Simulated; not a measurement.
# Sm8In4, PBE +U: a self-consistent calculation at fixed positions

Program: an electronic-structure code (development build), plane waves with its own PAW datasets. The cell matches entry 1539141 of the Crystallography Open Database, at 1.024 times its volume per atom.

## Input

Lengths are in Å, energies in eV and positions fractional. Keys for the starting density, mixing and convergence are left out.

```yaml
crystal:
  lattice:
    - [2.74887721, 4.76119242, 0.0]
    - [-2.74887721, 4.76119242, 6.86060076]
    - [5.49775442, 0.0, 6.86060076]
  atoms:
    - { symbol: Sm, position: [0.125, 0.5417, 0.2083], spin: 5.0 }
    - { symbol: Sm, position: [0.625, 0.0417, 0.7083], spin: 5.0 }
    - { symbol: Sm, position: [0.37495, 0.95835, 0.29165], spin: 5.0 }
    - { symbol: Sm, position: [0.87495, 0.45835, 0.79165], spin: 5.0 }
    - { symbol: In, position: [0.375, 0.2917, 0.9583] }
    - { symbol: In, position: [0.875, 0.7917, 0.4583] }
    - { symbol: In, position: [0.12495, 0.20835, 0.54165] }
    - { symbol: In, position: [0.62495, 0.70835, 0.04165] }
    - { symbol: Sm, position: [0.0, 0.0, 0.0], spin: 5.0 }
    - { symbol: Sm, position: [0.5, 0.5, 0.5], spin: 5.0 }
    - { symbol: Sm, position: [0.25, 0.75, 0.75], spin: 5.0 }
    - { symbol: Sm, position: [0.75, 0.25, 0.25], spin: 5.0 }
kpoints:
  mp_grid: { grid: [4, 3, 3], shift: [0.5, 0.5, 0.5] }
magnetization:
  spin_polarized: true
scf:
  occupations: { method: gaussian, width: 0.0443 }
hamiltonian:
  pseudopotentials: { kind: paw }
  xc: pbe
  hubbard:
    projectors: all-electron-ortho-atomic
    sites: [{ species: Sm, l: f, u_eff: 4.64 }]
basis:
  ecutwfc: 420
```

## Result

- Free energy: -88346.6494 eV per cell, -7362.2208 eV per atom (its zero depends on the PAW datasets)
- Energy extrapolated to zero smearing: -88346.6414 eV per cell
- Valence electrons: 180
- k-points at the start of the run: 18
- Spin: collinear
- Total spin moment of the cell: about 50.7 μB

Electrons near each atom are the smooth valence density's integral over a sphere (radii in Å: Sm 1.40, In 1.40). The spheres may overlap, only waves up to 11 Å⁻¹ are summed, and the values aren't ionic charges. The spin moments are the program's own, from other spheres that don't overlap.

| Atom | Electrons | Spin moment, μB |
|---|---|---|
| Sm 1 | 13.89 | 5.93 |
| Sm 2 | 13.89 | 5.93 |
| Sm 3 | 13.89 | 5.93 |
| Sm 4 | 13.89 | 5.93 |
| In 5 | 11.56 | 0.05 |
| In 6 | 11.56 | 0.05 |
| In 7 | 11.56 | 0.05 |
| In 8 | 11.56 | 0.05 |
| Sm 9 | 13.86 | 6.03 |
| Sm 10 | 13.86 | 6.03 |
| Sm 11 | 13.86 | 6.03 |
| Sm 12 | 13.86 | 6.03 |

Long-wave Fourier components of the smooth valence density, as its integral over the cell times exp(-iG·r), in electrons:

| h k l | d, Å | Re | Im |
|---|---|---|---|
| 0 1 -1 | 4.761 | 3.64 | 0.01 |
| 1 0 1 | 4.761 | 3.65 | -0.01 |
| 1 1 0 | 4.761 | 3.67 | 0.00 |
| 0 0 2 | 3.912 | -5.48 | 0.00 |
| 0 2 0 | 3.912 | 5.48 | 0.00 |
| 1 1 2 | 3.912 | 5.49 | 0.00 |
| 1 -1 0 | 3.912 | -5.49 | 0.00 |
| 1 0 -1 | 3.912 | 5.49 | 0.00 |
| 1 2 1 | 3.912 | -5.49 | 0.00 |
| 0 2 2 | 3.430 | -33.9 | 0.00 |
| 0 1 3 | 2.783 | 63.2 | 0.01 |
| 0 3 1 | 2.783 | 63.2 | -0.01 |
| 1 2 3 | 2.783 | 63.1 | 0.01 |
| 1 -2 -1 | 2.783 | 63.2 | 0.01 |

This state isn't known to be the ground state. An open f shell has many self-consistent states, and a run often ends in a higher one.
